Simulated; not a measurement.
# Sb4Sr4Li4, LDA with spin-orbit coupling: a self-consistent calculation at fixed positions

Program: an electronic-structure code (development build), plane waves with its own PAW datasets. The cell is a known structure type with other elements put in, then strained and with its atoms displaced. It was generated, and needn't be a real material.

## Input

Lengths are in Å, energies in eV and positions fractional. Keys for the starting density, mixing and convergence are left out.

```yaml
crystal:
  lattice:
    - [8.004685, -0.083673, -0.116686]
    - [-0.04942, 4.743903, 0.052641]
    - [-0.122707, 0.093726, 8.28595]
  atoms:
    - { symbol: Sb, position: [0.304333, 0.211851, 0.38744] }
    - { symbol: Sb, position: [0.217497, 0.748908, 0.907077] }
    - { symbol: Sb, position: [0.782103, 0.243558, 0.098113] }
    - { symbol: Sb, position: [0.729187, 0.762523, 0.596172] }
    - { symbol: Sr, position: [0.014677, 0.235533, 0.717404] }
    - { symbol: Sr, position: [0.463311, 0.755837, 0.201654] }
    - { symbol: Sr, position: [0.487183, 0.235283, 0.797427] }
    - { symbol: Sr, position: [0.010323, 0.75442, 0.290045] }
    - { symbol: Li, position: [0.157902, 0.207406, 0.090186] }
    - { symbol: Li, position: [0.322662, 0.734178, 0.611752] }
    - { symbol: Li, position: [0.642545, 0.297566, 0.409102] }
    - { symbol: Li, position: [0.840546, 0.731563, 0.922899] }
kpoints:
  mp_grid: { grid: [3, 4, 2], shift: [0.0, 0.0, 0.5] }
magnetization:
  noncollinear: true
  spin_orbit: true
scf:
  occupations: { method: fermi_dirac, width: 0.0101 }
hamiltonian:
  pseudopotentials: { kind: paw_fr }
  xc: lda
basis:
  ecutwfc: 420
```

## Result

- Free energy: -39950.1014 eV per cell, -3329.1751 eV per atom (its zero depends on the PAW datasets)
- Energy extrapolated to zero smearing: -39950.1014 eV per cell
- Valence electrons: 112
- k-points at the start of the run: 12
- Spin: spinor wavefunctions, with every site's spin moment under 0.01 μB

Electrons near each atom are the smooth valence density's integral over a sphere (radii in Å: Sb 1.40, Sr 1.40, Li 1.40). The spheres may overlap, only waves up to 11 Å⁻¹ are summed, and the values aren't ionic charges.

| Atom | Electrons |
|---|---|
| Sb 1 | 13.31 |
| Sb 2 | 13.35 |
| Sb 3 | 13.24 |
| Sb 4 | 13.22 |
| Sr 5 | 8.05 |
| Sr 6 | 8.11 |
| Sr 7 | 8.04 |
| Sr 8 | 8.05 |
| Li 9 | 2.79 |
| Li 10 | 2.70 |
| Li 11 | 2.72 |
| Li 12 | 2.71 |

Long-wave Fourier components of the smooth valence density, as the integral over the cell of the density times exp(-iG·r), in electrons:

| h k l | d, Å | Re | Im |
|---|---|---|---|
| 0 0 1 | 8.282 | 2.49 | -1.34 |
| 1 0 0 | 8.001 | -0.61 | -3.52 |
| 1 0 -1 | 5.840 | 6.94 | -3.53 |
| 1 0 1 | 5.673 | 4.10 | -0.07 |
| 0 1 0 | 4.742 | 5.37 | 0.54 |
| 0 1 1 | 4.155 | -8.05 | -1.74 |
| 0 0 2 | 4.141 | -4.44 | 0.50 |
| 1 -1 0 | 4.117 | -1.69 | -5.02 |
| 0 1 -1 | 4.077 | 5.28 | 0.35 |
| 1 1 0 | 4.043 | 1.05 | 0.39 |
| 2 0 0 | 4.000 | -19.4 | 5.45 |
| 1 -1 -1 | 3.737 | -24.1 | 1.05 |
| 1 0 -2 | 3.722 | -32.0 | 6.61 |
| 2 0 -1 | 3.644 | -9.15 | -0.74 |

This state isn't known to be the ground state.
